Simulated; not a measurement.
# NaScSe2, a composed functional: a self-consistent calculation at fixed positions

Program: an electronic-structure code (development build), plane waves with its own PAW datasets. The cell is strained, with displaced atoms. It was generated, and needn't be a real material.

## Input

Lengths are in Å, energies in eV and positions fractional. Keys for the starting density, mixing and convergence are left out.

```yaml
crystal:
  lattice:
    - [1.87921, 3.302328, -0.060576]
    - [-1.919086, 3.325351, -0.017163]
    - [-0.063171, -2.288274, 6.805019]
  atoms:
    - { symbol: Na, position: [0.002815, 0.016507, 0.963944] }
    - { symbol: Sc, position: [0.560081, 0.504884, 0.507733] }
    - { symbol: Se, position: [0.2107, 0.244645, 0.706916] }
    - { symbol: Se, position: [0.751355, 0.811419, 0.262556] }
kpoints:
  mp_grid: { grid: [6, 6, 3], shift: [0.0, 0.0, 0.0] }
magnetization:
  spin_polarized: false
scf:
  occupations: { method: tetrahedron }
  lower_state_search: "off"
hamiltonian:
  pseudopotentials: { kind: paw }
  xc: { exchange: { b88: 0.71, pbe: 0.29 }, correlation: pbesol }
basis:
  ecutwfc: 420
```

## Result

- Free energy: -14605.2246 eV per cell, -3651.3061 eV per atom (its zero depends on the PAW datasets)
- Valence electrons: 52
- k-points at the start of the run: 56
- Spin: not polarised

Electrons near each atom are the smooth valence density's integral over a sphere (radii in Å: Na 1.40, Sc 1.40, Se 1.40). The spheres may overlap, only waves up to 11 Å⁻¹ are summed, and the values aren't ionic charges.

| Atom | Electrons |
|---|---|
| Na 1 | 8.34 |
| Sc 2 | 9.71 |
| Se 3 | 15.36 |
| Se 4 | 15.14 |

Long-wave Fourier components of the smooth valence density, as its integral over the cell times exp(-iG·r), in electrons:

| h k l | d, Å | Re | Im |
|---|---|---|---|
| 0 0 1 | 6.776 | -6.60 | 1.75 |
| 0 0 2 | 3.388 | -8.64 | -1.84 |
| 1 1 -1 | 3.282 | -3.59 | 0.64 |
| 0 1 0 | 3.274 | 4.85 | -1.39 |
| 1 0 0 | 3.219 | 3.58 | 2.68 |
| 1 0 -1 | 3.148 | -9.81 | -4.35 |
| 0 1 -1 | 3.142 | -8.79 | 4.00 |
| 1 1 0 | 3.128 | -8.51 | -2.23 |
| 1 1 -2 | 2.806 | 31.4 | -10.5 |
| 0 1 1 | 2.786 | 31.5 | -1.21 |
| 1 0 1 | 2.716 | 30.4 | 3.13 |
| 1 0 -2 | 2.592 | 4.58 | -1.54 |
| 0 1 -2 | 2.558 | 2.39 | -4.62 |
| 1 1 1 | 2.539 | 10.8 | 3.40 |

This state isn't known to be the ground state.
